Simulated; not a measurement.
# F6Rb2Pt, r2SCAN: a self-consistent calculation at fixed positions

Program: an electronic-structure code (development build), plane waves with its own PAW datasets. The cell is disordered. It was generated, and needn't be a real material.

## Input

Lengths are in Å, energies in eV and positions fractional. Keys for the starting density, mixing and convergence are left out.

```yaml
crystal:
  lattice:
    - [5.431382, 0.329729, 0.054683]
    - [-0.538397, 5.341951, -0.57434]
    - [-1.456793, 0.166277, 5.84067]
  atoms:
    - { symbol: F, position: [0.088136, 0.695859, 0.853156] }
    - { symbol: F, position: [0.620677, 0.743228, 0.407889] }
    - { symbol: F, position: [0.659263, 0.876313, 0.151965] }
    - { symbol: F, position: [0.439774, 0.682876, 0.853979] }
    - { symbol: F, position: [0.982573, 0.941079, 0.28044] }
    - { symbol: F, position: [0.808046, 0.635707, 0.030801] }
    - { symbol: Rb, position: [0.14245, 0.476137, 0.427236] }
    - { symbol: Rb, position: [0.714807, 0.131498, 0.757628] }
    - { symbol: Pt, position: [0.289761, 0.060667, 0.064421] }
kpoints:
  mp_grid: { grid: [4, 4, 3], shift: [0.0, 0.5, 0.0] }
magnetization:
  spin_polarized: false
scf:
  occupations: { method: fermi_dirac }
  lower_state_search: "off"
hamiltonian:
  pseudopotentials: { kind: paw }
  xc: r2scan
basis:
  ecutwfc: 500
```

## Result

- Free energy: -23938.3146 eV per cell, -2659.8127 eV per atom (its zero depends on the PAW datasets)
- Energy extrapolated to zero smearing: -23938.1494 eV per cell
- Valence electrons: 78
- k-points at the start of the run: 24
- Spin: not polarised

Electrons near each atom are the smooth valence density's integral over a sphere (radii in Å: F 0.96, Rb 1.40, Pt 1.40). The spheres may overlap, only waves up to 11 Å⁻¹ are summed, and the values aren't ionic charges.

| Atom | Electrons |
|---|---|
| F 1 | 6.54 |
| F 2 | 6.59 |
| F 3 | 6.55 |
| F 4 | 6.56 |
| F 5 | 6.60 |
| F 6 | 6.55 |
| Rb 7 | 7.46 |
| Rb 8 | 7.45 |
| Pt 9 | 16.49 |

Long-wave Fourier components of the smooth valence density, as its integral over the cell times exp(-iG·r), in electrons:

| h k l | d, Å | Re | Im |
|---|---|---|---|
| 0 0 1 | 5.849 | 19.7 | -8.42 |
| 0 1 0 | 5.385 | 13.1 | 19.1 |
| 1 0 0 | 5.288 | -0.94 | -2.38 |
| 1 0 -1 | 4.474 | -3.62 | -3.02 |
| 0 1 -1 | 4.092 | 8.92 | 14.6 |
| 1 -1 0 | 3.879 | 4.17 | -0.09 |
| 0 1 1 | 3.843 | 13.4 | -6.35 |
| 1 1 0 | 3.675 | -12.7 | -3.38 |
| 1 0 1 | 3.535 | -2.63 | -8.74 |
| 1 1 -1 | 3.445 | 0.67 | -22.8 |
| 1 -1 -1 | 3.437 | 2.30 | -2.00 |
| 1 -1 1 | 3.061 | -2.98 | -32.0 |
| 0 0 2 | 2.924 | 3.29 | 6.30 |
| 1 1 1 | 2.859 | -11.5 | 4.88 |

This state isn't known to be the ground state.
